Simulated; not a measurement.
# YB2, PBE: a self-consistent calculation at fixed positions

Program: an electronic-structure code (development build), plane waves with its own PAW datasets. The cell matches entry 1510854 of the Crystallography Open Database, at 1.043 times its volume per atom.

## Input

Lengths are in Å, energies in eV and positions fractional. Keys for the starting density, mixing and convergence are left out.

```yaml
crystal:
  lattice:
    - [1.668017, 2.889087, 0.0]
    - [-1.668017, 2.889087, 0.0]
    - [0.0, 0.0, 3.88866]
  atoms:
    - { symbol: "Y", position: [0.0, 0.0, 0.0] }
    - { symbol: B, position: [0.3333, 0.3334, 0.5] }
    - { symbol: B, position: [0.6666, 0.6667, 0.5] }
kpoints:
  mp_grid: { grid: [6, 6, 5], shift: [0.0, 0.0, 0.5] }
magnetization:
  spin_polarized: false
scf:
  occupations: { method: fermi_dirac }
  lower_state_search: "off"
hamiltonian:
  pseudopotentials: { kind: paw }
  xc: pbe
basis:
  ecutwfc: 420
```

## Result

- Free energy: -4162.2382 eV per cell, -1387.4127 eV per atom (its zero depends on the PAW datasets)
- Energy extrapolated to zero smearing: -4162.2245 eV per cell
- Valence electrons: 17
- k-points at the start of the run: 39
- Spin: not polarised

Electrons near each atom are the smooth valence density's integral over a sphere (radii in Å: Y 1.40, B 1.15). The spheres may overlap, only waves up to 11 Å⁻¹ are summed, and the values aren't ionic charges.

| Atom | Electrons |
|---|---|
| Y 1 | 9.09 |
| B 2 | 2.89 |
| B 3 | 2.89 |

Long-wave Fourier components of the smooth valence density, as its integral over the cell times exp(-iG·r), in electrons:

| h k l | d, Å | Re | Im |
|---|---|---|---|
| 0 0 1 | 3.889 | 2.99 | 0.00 |
| 0 1 0 | 2.889 | 3.70 | 0.00 |
| 1 0 0 | 2.889 | 3.70 | 0.00 |
| 1 1 0 | 2.889 | 3.71 | 0.00 |
| 0 1 1 | 2.319 | 4.53 | 0.00 |
| 0 1 -1 | 2.319 | 4.53 | 0.00 |
| 1 0 1 | 2.319 | 4.53 | 0.00 |
| 1 0 -1 | 2.319 | 4.53 | 0.00 |
| 1 1 1 | 2.319 | 4.53 | 0.00 |
| 1 1 -1 | 2.319 | 4.53 | 0.00 |
| 0 0 2 | 1.944 | 3.40 | 0.00 |
| 1 -1 0 | 1.668 | 2.03 | 0.00 |
| 1 2 0 | 1.668 | 2.03 | 0.00 |
| 2 1 0 | 1.668 | 2.03 | 0.00 |

This state isn't known to be the ground state.
